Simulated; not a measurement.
# Li4Se8Ga4, r2SCAN: a self-consistent calculation at fixed positions

Program: an electronic-structure code (development build), plane waves with its own PAW datasets. The cell is strained, with displaced atoms. It was generated, and needn't be a real material.

## Input

Lengths are in Å, energies in eV and positions fractional. Keys for the starting density, mixing and convergence are left out.

```yaml
crystal:
  lattice:
    - [6.768712, -0.028028, 0.105836]
    - [-0.033791, 8.103127, -0.287205]
    - [0.101235, -0.22786, 6.598289]
  atoms:
    - { symbol: Li, position: [0.395925, 0.871565, 0.107696] }
    - { symbol: Li, position: [0.589637, 0.118512, 0.622225] }
    - { symbol: Li, position: [0.090884, 0.381923, 0.608364] }
    - { symbol: Li, position: [0.928814, 0.614612, 0.134583] }
    - { symbol: Se, position: [0.907974, 0.637684, 0.50487] }
    - { symbol: Se, position: [0.119947, 0.380039, 0.015063] }
    - { symbol: Se, position: [0.594512, 0.132661, 0.001757] }
    - { symbol: Se, position: [0.401921, 0.853146, 0.494094] }
    - { symbol: Se, position: [0.054015, 0.871551, 0.989446] }
    - { symbol: Se, position: [0.938844, 0.108019, 0.496715] }
    - { symbol: Se, position: [0.435552, 0.381655, 0.460523] }
    - { symbol: Se, position: [0.591899, 0.619666, 0.989264] }
    - { symbol: Ga, position: [0.078622, 0.860065, 0.607108] }
    - { symbol: Ga, position: [0.919206, 0.122987, 0.120067] }
    - { symbol: Ga, position: [0.436478, 0.361344, 0.126207] }
    - { symbol: Ga, position: [0.572734, 0.598626, 0.609588] }
kpoints:
  mp_grid: { grid: [3, 3, 3], shift: [0.5, 0.5, 0.0] }
magnetization:
  spin_polarized: false
scf:
  occupations: { method: gaussian, width: 0.0368 }
  lower_state_search: "off"
hamiltonian:
  pseudopotentials: { kind: paw }
  xc: r2scan
basis:
  ecutwfc: 500
```

## Result

- Free energy: -59821.8663 eV per cell, -3738.8666 eV per atom (its zero depends on the PAW datasets)
- Energy extrapolated to zero smearing: -59821.8663 eV per cell
- Valence electrons: 192
- k-points at the start of the run: 14
- Spin: not polarised

Electrons near each atom are the smooth valence density's integral over a sphere (radii in Å: Li 1.40, Se 1.40, Ga 1.40). The spheres may overlap, only waves up to 11 Å⁻¹ are summed, and the values aren't ionic charges.

| Atom | Electrons |
|---|---|
| Li 1 | 2.80 |
| Li 2 | 2.75 |
| Li 3 | 2.75 |
| Li 4 | 2.98 |
| Se 5 | 15.31 |
| Se 6 | 15.16 |
| Se 7 | 15.26 |
| Se 8 | 15.19 |
| Se 9 | 15.16 |
| Se 10 | 15.15 |
| Se 11 | 15.43 |
| Se 12 | 15.10 |
| Ga 13 | 12.35 |
| Ga 14 | 12.08 |
| Ga 15 | 12.51 |
| Ga 16 | 12.26 |

Long-wave Fourier components of the smooth valence density, as the integral over the cell of the density times exp(-iG·r), in electrons:

| h k l | d, Å | Re | Im |
|---|---|---|---|
| 0 1 0 | 8.088 | -2.90 | 2.32 |
| 1 0 0 | 6.766 | 0.07 | 0.83 |
| 0 0 1 | 6.584 | -1.19 | -5.35 |
| 0 1 -1 | 5.290 | 22.0 | -24.0 |
| 1 -1 0 | 5.207 | 30.0 | -5.19 |
| 1 1 0 | 5.173 | 29.2 | 7.42 |
| 0 1 1 | 4.940 | -20.1 | -21.1 |
| 1 0 1 | 4.792 | -3.17 | 5.30 |
| 1 0 -1 | 4.648 | 1.18 | -0.07 |
| 1 -1 1 | 4.227 | 7.46 | 8.24 |
| 1 1 -1 | 4.110 | -15.5 | 13.7 |
| 0 2 0 | 4.044 | -1.36 | 0.23 |
| 1 1 1 | 4.026 | 3.16 | 14.3 |
| 1 -1 -1 | 3.955 | -8.41 | 11.9 |

This state isn't known to be the ground state.
